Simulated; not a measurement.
# ReSe6Cs2, PBE: a self-consistent calculation at fixed positions

Program: an electronic-structure code (development build), plane waves with its own PAW datasets. The cell is a known structure type with other elements put in, at an estimated volume. It was generated, and needn't be a real material.

## Input

Lengths are in Å, energies in eV and positions fractional. Keys for the starting density, mixing and convergence are left out.

```yaml
crystal:
  lattice:
    - [3.53784258, 6.1277181, 0.0]
    - [-3.53784258, 6.1277181, 0.0]
    - [0.0, 0.0, 5.57036284]
  atoms:
    - { symbol: Re, position: [0.0, 0.0, 0.0] }
    - { symbol: Se, position: [0.3151, 0.8425, 0.2231] }
    - { symbol: Se, position: [0.8424, 0.3151, 0.2231] }
    - { symbol: Se, position: [0.8425, 0.8424, 0.2231] }
    - { symbol: Se, position: [0.1576, 0.1575, 0.7769] }
    - { symbol: Se, position: [0.1575, 0.6849, 0.7769] }
    - { symbol: Se, position: [0.6849, 0.1576, 0.7769] }
    - { symbol: Cs, position: [0.3333, 0.3334, 0.2971] }
    - { symbol: Cs, position: [0.6667, 0.6666, 0.7029] }
kpoints:
  mp_grid: { grid: [3, 3, 3], shift: [0.0, 0.0, 0.5] }
magnetization:
  spin_polarized: true
  magnetic_field: 2.78
scf:
  occupations: { method: methfessel_paxton, width: 0.2062 }
hamiltonian:
  pseudopotentials: { kind: paw }
  xc: pbe
total_charge: 1
basis:
  ecutwfc: 420
```

## Result

- Free energy: -55032.2618 eV per cell, -6114.6958 eV per atom (its zero depends on the PAW datasets)
- Energy extrapolated to zero smearing: -55032.2603 eV per cell
- Valence electrons: 128
- k-points at the start of the run: 10
- Spin: collinear, with every site's spin moment under 0.01 μB

Electrons near each atom are the smooth valence density's integral over a sphere (radii in Å: Re 1.40, Se 1.40, Cs 1.40). The spheres may overlap, only waves up to 11 Å⁻¹ are summed, and the values aren't ionic charges.

| Atom | Electrons |
|---|---|
| Re 1 | 14.37 |
| Se 2 | 15.02 |
| Se 3 | 15.02 |
| Se 4 | 15.02 |
| Se 5 | 15.02 |
| Se 6 | 15.02 |
| Se 7 | 15.02 |
| Cs 8 | 6.69 |
| Cs 9 | 6.69 |

Long-wave Fourier components of the smooth valence density, as its integral over the cell times exp(-iG·r), in electrons:

| h k l | d, Å | Re | Im |
|---|---|---|---|
| 0 1 0 | 6.128 | 26.1 | 0.00 |
| 1 0 0 | 6.128 | 26.2 | 0.00 |
| 1 1 0 | 6.128 | 26.2 | 0.00 |
| 0 0 1 | 5.570 | 22.7 | 0.00 |
| 0 1 1 | 4.122 | 26.0 | 0.00 |
| 0 1 -1 | 4.122 | 3.98 | 0.00 |
| 1 0 1 | 4.122 | 26.0 | 0.00 |
| 1 0 -1 | 4.122 | 3.98 | 0.00 |
| 1 1 1 | 4.122 | 3.98 | 0.00 |
| 1 1 -1 | 4.122 | 26.0 | 0.00 |
| 1 -1 0 | 3.538 | -5.60 | -0.03 |
| 1 2 0 | 3.538 | -5.60 | -0.03 |
| 2 1 0 | 3.538 | -5.60 | 0.03 |
| 0 2 0 | 3.064 | -27.2 | 0.00 |

This state isn't known to be the ground state.
